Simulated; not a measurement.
# Hg2Cl8PdCs2, PBE: a self-consistent calculation at fixed positions

Program: an electronic-structure code (development build), plane waves with its own PAW datasets. The cell is a known structure type with other elements put in, then strained and with its atoms displaced. It was generated, and needn't be a real material.

## Input

Lengths are in Å, energies in eV and positions fractional. Keys for the starting density, mixing and convergence are left out.

```yaml
crystal:
  lattice:
    - [5.739732, 3.418649, 0.001308]
    - [5.737516, -3.414929, 0.000457]
    - [3.364116, -6.3e-05, -9.270465]
  atoms:
    - { symbol: Hg, position: [0.1402, 0.141736, 0.603286] }
    - { symbol: Hg, position: [0.863001, 0.873297, 0.40204] }
    - { symbol: Cl, position: [0.915452, 0.913064, 0.687767] }
    - { symbol: Cl, position: [0.081423, 0.068779, 0.321187] }
    - { symbol: Cl, position: [0.891864, 0.366581, 0.853977] }
    - { symbol: Cl, position: [0.607943, 0.115254, 0.1278] }
    - { symbol: Cl, position: [0.096599, 0.660639, 0.124284] }
    - { symbol: Cl, position: [0.372158, 0.908454, 0.858637] }
    - { symbol: Pd, position: [0.996014, 0.002493, 0.998516] }
    - { symbol: Cs, position: [0.37323, 0.375009, 0.822094] }
    - { symbol: Cs, position: [0.643765, 0.613014, 0.158912] }
    - { symbol: Cl, position: [0.347933, 0.353328, 0.497763] }
    - { symbol: Cl, position: [0.643344, 0.668927, 0.497738] }
kpoints:
  mp_grid: { grid: [3, 3, 2], shift: [0.0, 0.0, 0.0] }
magnetization:
  spin_polarized: false
scf:
  occupations: { method: fermi_dirac }
  lower_state_search: "off"
hamiltonian:
  pseudopotentials: { kind: paw }
  xc: pbe
basis:
  ecutwfc: 420
```

## Result

- Free energy: -54589.9820 eV per cell, -4199.2294 eV per atom (its zero depends on the PAW datasets)
- Energy extrapolated to zero smearing: -54589.9819 eV per cell
- Valence electrons: 132
- k-points at the start of the run: 10
- Spin: not polarised

Electrons near each atom are the smooth valence density's integral over a sphere (radii in Å: Hg 1.40, Cl 1.28, Pd 1.40, Cs 1.40). The spheres may overlap, only waves up to 11 Å⁻¹ are summed, and the values aren't ionic charges.

| Atom | Electrons |
|---|---|
| Hg 1 | 18.54 |
| Hg 2 | 18.65 |
| Cl 3 | 6.18 |
| Cl 4 | 6.28 |
| Cl 5 | 6.27 |
| Cl 6 | 6.22 |
| Cl 7 | 6.38 |
| Cl 8 | 6.24 |
| Pd 9 | 17.50 |
| Cs 10 | 6.73 |
| Cs 11 | 6.72 |
| Cl 12 | 6.26 |
| Cl 13 | 6.24 |

Long-wave Fourier components of the smooth valence density, as its integral over the cell times exp(-iG·r), in electrons:

| h k l | d, Å | Re | Im |
|---|---|---|---|
| 0 0 1 | 9.271 | -6.66 | 2.07 |
| 1 0 0 | 5.775 | 33.3 | 0.35 |
| 0 1 0 | 5.771 | 35.4 | -0.73 |
| 1 1 1 | 5.559 | 36.6 | -2.11 |
| 1 1 0 | 5.395 | 10.4 | 1.07 |
| 1 0 1 | 5.360 | 15.9 | 1.21 |
| 0 1 1 | 5.358 | 15.5 | -0.31 |
| 0 0 2 | 4.636 | 19.6 | -0.33 |
| 1 0 -1 | 4.544 | -19.7 | 0.78 |
| 0 1 -1 | 4.542 | -20.5 | 0.80 |
| 1 1 2 | 4.318 | -5.41 | 3.95 |
| 1 1 -1 | 4.095 | 1.17 | 1.60 |
| 1 0 2 | 3.987 | -0.07 | 1.58 |
| 0 1 2 | 3.987 | 1.59 | 3.21 |

This state isn't known to be the ground state.
